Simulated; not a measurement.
# Cl4BeCs2, r2SCAN: a self-consistent calculation at fixed positions

Program: an electronic-structure code (development build), plane waves with its own PAW datasets. The cell is a known structure type with other elements put in, at an estimated volume. It was generated, and needn't be a real material.

## Input

Lengths are in Å, energies in eV and positions fractional. Keys for the starting density, mixing and convergence are left out.

```yaml
crystal:
  lattice:
    - [0.0, 5.250887, 0.0]
    - [5.250887, 0.0, 0.0]
    - [2.625444, 2.625444, -8.329816]
  atoms:
    - { symbol: Cl, position: [0.1586, 0.1586, 0.6828] }
    - { symbol: Cl, position: [0.8414, 0.8414, 0.3172] }
    - { symbol: Be, position: [0.0, 0.0, 0.0] }
    - { symbol: Cs, position: [0.3554, 0.3554, 0.2892] }
    - { symbol: Cs, position: [0.6446, 0.6446, 0.7108] }
    - { symbol: Cl, position: [0.0, 0.5, 0.0] }
    - { symbol: Cl, position: [0.5, 0.0, 0.0] }
kpoints:
  mp_grid: { grid: [4, 4, 2], shift: [0.5, 0.5, 0.5] }
magnetization:
  spin_polarized: false
scf:
  occupations: { method: fermi_dirac }
  lower_state_search: "off"
hamiltonian:
  pseudopotentials: { kind: paw }
  xc: r2scan
basis:
  ecutwfc: 500
```

## Result

- Free energy: -15811.0263 eV per cell, -2258.7180 eV per atom (its zero depends on the PAW datasets)
- Energy extrapolated to zero smearing: -15811.0263 eV per cell
- Valence electrons: 48
- k-points at the start of the run: 10
- Spin: not polarised

Electrons near each atom are the smooth valence density's integral over a sphere (radii in Å: Cl 1.28, Be 1.31, Cs 1.40). The spheres may overlap, only waves up to 11 Å⁻¹ are summed, and the values aren't ionic charges.

| Atom | Electrons |
|---|---|
| Cl 1 | 6.18 |
| Cl 2 | 6.18 |
| Be 3 | 0.88 |
| Cs 4 | 6.69 |
| Cs 5 | 6.69 |
| Cl 6 | 6.19 |
| Cl 7 | 6.19 |

Long-wave Fourier components of the smooth valence density, as its integral over the cell times exp(-iG·r), in electrons:

| h k l | d, Å | Re | Im |
|---|---|---|---|
| 0 0 1 | 8.330 | 5.45 | 0.00 |
| 0 1 0 | 5.008 | -0.15 | 0.00 |
| 0 1 1 | 5.008 | -0.15 | 0.00 |
| 1 0 0 | 5.008 | -0.15 | 0.00 |
| 1 0 1 | 5.008 | -0.15 | 0.00 |
| 0 0 2 | 4.165 | -4.81 | 0.00 |
| 0 1 2 | 3.815 | -0.69 | 0.00 |
| 0 1 -1 | 3.815 | -0.69 | 0.00 |
| 1 0 2 | 3.815 | -0.69 | 0.00 |
| 1 0 -1 | 3.815 | -0.69 | 0.00 |
| 1 -1 0 | 3.713 | 9.05 | 0.00 |
| 1 1 1 | 3.713 | 9.05 | 0.00 |
| 1 -1 1 | 3.391 | -13.1 | 0.00 |
| 1 -1 -1 | 3.391 | -13.1 | 0.00 |

This state isn't known to be the ground state.
